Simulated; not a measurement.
# F6TiK2CsHgCl3, PBE: a self-consistent calculation at fixed positions

Program: an electronic-structure code (development build), plane waves with its own PAW datasets. The cell is a stack of two films. It was generated, and needn't be a real material.

## Input

Lengths are in Å, energies in eV and positions fractional. Keys for the starting density, mixing and convergence are left out.

```yaml
crystal:
  lattice:
    - [5.597161, -0.029764, 0.050739]
    - [0.026938, -5.060531, -0.032087]
    - [0.099216, 0.069326, 10.966651]
  atoms:
    - { symbol: F, position: [0.490676, 0.709056, 0.025016] }
    - { symbol: F, position: [0.254554, 0.824516, 0.239524] }
    - { symbol: F, position: [0.065561, 0.751006, 0.022651] }
    - { symbol: F, position: [0.029958, 0.229037, 0.146178] }
    - { symbol: F, position: [0.50211, 0.274491, 0.151421] }
    - { symbol: F, position: [0.758247, 0.311886, 0.383504] }
    - { symbol: Ti, position: [0.251712, 0.491013, 0.106403] }
    - { symbol: K, position: [0.303587, 0.212891, 0.380546] }
    - { symbol: K, position: [0.750278, 0.752108, 0.23643] }
    - { symbol: Cs, position: [0.14881, 0.928985, 0.82657] }
    - { symbol: Hg, position: [0.695648, 0.4049, 0.540037] }
    - { symbol: Cl, position: [0.133405, 0.501659, 0.560743] }
    - { symbol: Cl, position: [0.625079, 0.954715, 0.544708] }
    - { symbol: Cl, position: [0.628308, 0.484986, 0.842895] }
kpoints:
  mp_grid: { grid: [3, 4, 2], shift: [0.5, 0.5, 0.0] }
magnetization:
  spin_polarized: false
scf:
  occupations: { method: fermi_dirac }
  lower_state_search: "off"
hamiltonian:
  pseudopotentials: { kind: paw }
  xc: pbe
basis:
  ecutwfc: 420
```

## Result

- Free energy: -33158.6680 eV per cell, -2368.4763 eV per atom (its zero depends on the PAW datasets)
- Energy extrapolated to zero smearing: -33158.6201 eV per cell
- Valence electrons: 122
- k-points at the start of the run: 12
- Spin: not polarised

Electrons near each atom are the smooth valence density's integral over a sphere (radii in Å: F 0.96, Ti 1.40, K 1.40, Cs 1.40, Hg 1.40, Cl 1.28). The spheres may overlap, only waves up to 11 Å⁻¹ are summed, and the values aren't ionic charges.

| Atom | Electrons |
|---|---|
| F 1 | 6.66 |
| F 2 | 6.64 |
| F 3 | 6.72 |
| F 4 | 6.67 |
| F 5 | 6.69 |
| F 6 | 6.85 |
| Ti 7 | 11.54 |
| K 8 | 7.96 |
| K 9 | 7.81 |
| Cs 10 | 6.73 |
| Hg 11 | 19.03 |
| Cl 12 | 6.26 |
| Cl 13 | 6.31 |
| Cl 14 | 6.11 |

Long-wave Fourier components of the smooth valence density, as its integral over the cell times exp(-iG·r), in electrons:

| h k l | d, Å | Re | Im |
|---|---|---|---|
| 0 0 1 | 10.965 | -3.14 | -23.8 |
| 1 0 0 | 5.596 | -9.33 | 1.53 |
| 0 0 2 | 5.482 | 16.6 | -19.1 |
| 0 1 0 | 5.060 | -23.1 | -6.25 |
| 1 0 1 | 5.022 | -3.51 | -24.9 |
| 1 0 -1 | 4.948 | 15.5 | -26.2 |
| 0 1 -1 | 4.617 | 8.84 | 23.2 |
| 0 1 1 | 4.572 | -0.10 | 22.2 |
| 1 0 2 | 3.952 | -9.29 | 9.15 |
| 1 0 -2 | 3.881 | -0.87 | 9.31 |
| 1 1 0 | 3.774 | 15.5 | -4.90 |
| 0 1 -2 | 3.742 | -17.1 | -17.2 |
| 1 -1 0 | 3.733 | -3.49 | -14.0 |
| 0 1 2 | 3.695 | -16.1 | 8.50 |

This state isn't known to be the ground state.
